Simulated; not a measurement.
# F6PtMn, r2SCAN +U: a self-consistent calculation at fixed positions

Program: an electronic-structure code (development build), plane waves with its own PAW datasets. The cell matches entry 1536610 of the Crystallography Open Database, at 1.014 times its volume per atom.

## Input

Lengths are in Å, energies in eV and positions fractional. Keys for the starting density, mixing and convergence are left out.

```yaml
crystal:
  lattice:
    - [2.55673885, 1.47613745, 4.76520868]
    - [-2.55673885, 1.47613745, 4.76520868]
    - [0.0, -2.95226485, 4.76520868]
  atoms:
    - { symbol: F, position: [0.239, 0.649, 0.872] }
    - { symbol: F, position: [0.872, 0.239, 0.649] }
    - { symbol: F, position: [0.649, 0.872, 0.239] }
    - { symbol: F, position: [0.761, 0.351, 0.128] }
    - { symbol: F, position: [0.128, 0.761, 0.351] }
    - { symbol: F, position: [0.351, 0.128, 0.761] }
    - { symbol: Pt, position: [0.0, 0.0, 0.0] }
    - { symbol: Mn, position: [0.5, 0.5, 0.5] }
kpoints:
  mp_grid: { grid: [4, 4, 4], shift: [0.5, 0.5, 0.5] }
magnetization:
  spin_polarized: true
scf:
  occupations: { method: gaussian, width: 0.0471 }
hamiltonian:
  pseudopotentials: { kind: paw }
  xc: r2scan
  hubbard:
    projectors: all-electron-ortho-atomic
    sites: [{ species: Mn, l: d, u_eff: 5.03 }]
basis:
  ecutwfc: 500
```

## Result

- Free energy: -21297.8325 eV per cell, -2662.2291 eV per atom (its zero depends on the PAW datasets)
- Energy extrapolated to zero smearing: -21297.8325 eV per cell
- Valence electrons: 75
- k-points at the start of the run: 12
- Spin: collinear
- Total spin moment of the cell: about 5.0 μB

Electrons near each atom are the smooth valence density's integral over a sphere (radii in Å: F 0.96, Pt 1.40, Mn 1.40). The spheres may overlap, only waves up to 11 Å⁻¹ are summed, and the values aren't ionic charges. The spin moments are the program's own, from other spheres that don't overlap.

| Atom | Electrons | Spin moment, μB |
|---|---|---|
| F 1 | 6.79 | 0.01 |
| F 2 | 6.79 | 0.01 |
| F 3 | 6.79 | 0.01 |
| F 4 | 6.79 | 0.01 |
| F 5 | 6.79 | 0.01 |
| F 6 | 6.79 | 0.01 |
| Pt 7 | 17.85 | 0.06 |
| Mn 8 | 14.20 | 4.22 |

Eigenvalues of the Hubbard occupation matrices (spin up; spin down):

- Mn 8 3d: 0.98 0.98 1.00 1.00 1.00; 0.02 0.02 0.02 0.06 0.06

Long-wave Fourier components of the smooth valence density, as its integral over the cell times exp(-iG·r), in electrons:

| h k l | d, Å | Re | Im |
|---|---|---|---|
| 1 1 1 | 4.765 | 4.11 | 0.00 |
| 0 0 1 | 4.230 | 3.49 | 0.00 |
| 0 1 0 | 4.230 | 3.49 | 0.00 |
| 1 0 0 | 4.230 | 3.49 | 0.00 |
| 0 1 1 | 3.764 | 30.3 | 0.00 |
| 1 0 1 | 3.764 | 30.3 | 0.00 |
| 1 1 0 | 3.764 | 30.3 | 0.00 |
| 1 1 2 | 2.781 | 14.2 | 0.00 |
| 1 2 1 | 2.781 | 14.2 | 0.00 |
| 2 1 1 | 2.781 | 14.2 | 0.00 |
| 0 1 -1 | 2.557 | 5.03 | 0.00 |
| 1 0 -1 | 2.557 | 5.03 | 0.00 |
| 1 -1 0 | 2.557 | 5.03 | 0.00 |
| 1 2 2 | 2.402 | -1.50 | 0.00 |

This state isn't known to be the ground state.
